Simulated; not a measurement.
# Er4, revPBE: a self-consistent calculation at fixed positions

Program: an electronic-structure code (development build), plane waves with its own PAW datasets. The cell is a known structure type with other elements put in, at an estimated volume. It was generated, and needn't be a real material.

## Input

Lengths are in Å, energies in eV and positions fractional. Keys for the starting density, mixing and convergence are left out.

```yaml
crystal:
  lattice:
    - [3.47536, 0.0, 0.0]
    - [-3.47536, 6.019502, 0.0]
    - [0.0, 0.0, 11.200074]
  atoms:
    - { symbol: Er, position: [0.33333, 0.333335, 0.25] }
    - { symbol: Er, position: [0.33333, 0.833335, 0.25] }
    - { symbol: Er, position: [0.66666, 0.166665, 0.75] }
    - { symbol: Er, position: [0.66666, 0.666665, 0.75] }
kpoints:
  mp_grid: { grid: [6, 3, 2], shift: [0.0, 0.5, 0.5] }
magnetization:
  spin_polarized: false
scf:
  occupations: { method: gaussian, width: 0.0941 }
hamiltonian:
  pseudopotentials: { kind: paw }
  xc: revpbe
basis:
  ecutwfc: 420
```

## Result

- Free energy: -48373.5461 eV per cell, -12093.3865 eV per atom (its zero depends on the PAW datasets)
- Energy extrapolated to zero smearing: -48373.2291 eV per cell
- Valence electrons: 88
- k-points at the start of the run: 8
- Spin: not polarised

Electrons near each atom are the smooth valence density's integral over a sphere (radii in Å: Er 1.40). The spheres may overlap, only waves up to 11 Å⁻¹ are summed, and the values aren't ionic charges.

| Atom | Electrons |
|---|---|
| Er 1 | 19.99 |
| Er 2 | 19.99 |
| Er 3 | 19.99 |
| Er 4 | 19.99 |

Long-wave Fourier components of the smooth valence density, as its integral over the cell times exp(-iG·r), in electrons:

| h k l | d, Å | Re | Im |
|---|---|---|---|
| 0 0 2 | 5.600 | -76.2 | 0.00 |
| 0 2 0 | 3.010 | -29.0 | 0.00 |
| 1 0 0 | 3.010 | -29.0 | 0.00 |
| 1 -2 0 | 3.010 | -29.0 | 0.00 |
| 0 2 1 | 2.907 | 49.2 | 0.00 |
| 0 2 -1 | 2.907 | -49.2 | 0.00 |
| 1 0 1 | 2.907 | -49.2 | 0.00 |
| 1 0 -1 | 2.907 | 49.2 | 0.00 |
| 1 -2 1 | 2.907 | 49.2 | 0.00 |
| 1 -2 -1 | 2.907 | -49.2 | 0.00 |
| 0 0 4 | 2.800 | 57.1 | 0.00 |
| 0 2 2 | 2.651 | 26.8 | 0.00 |
| 0 2 -2 | 2.651 | 26.8 | 0.00 |
| 1 0 2 | 2.651 | 26.8 | 0.00 |

This state isn't known to be the ground state.
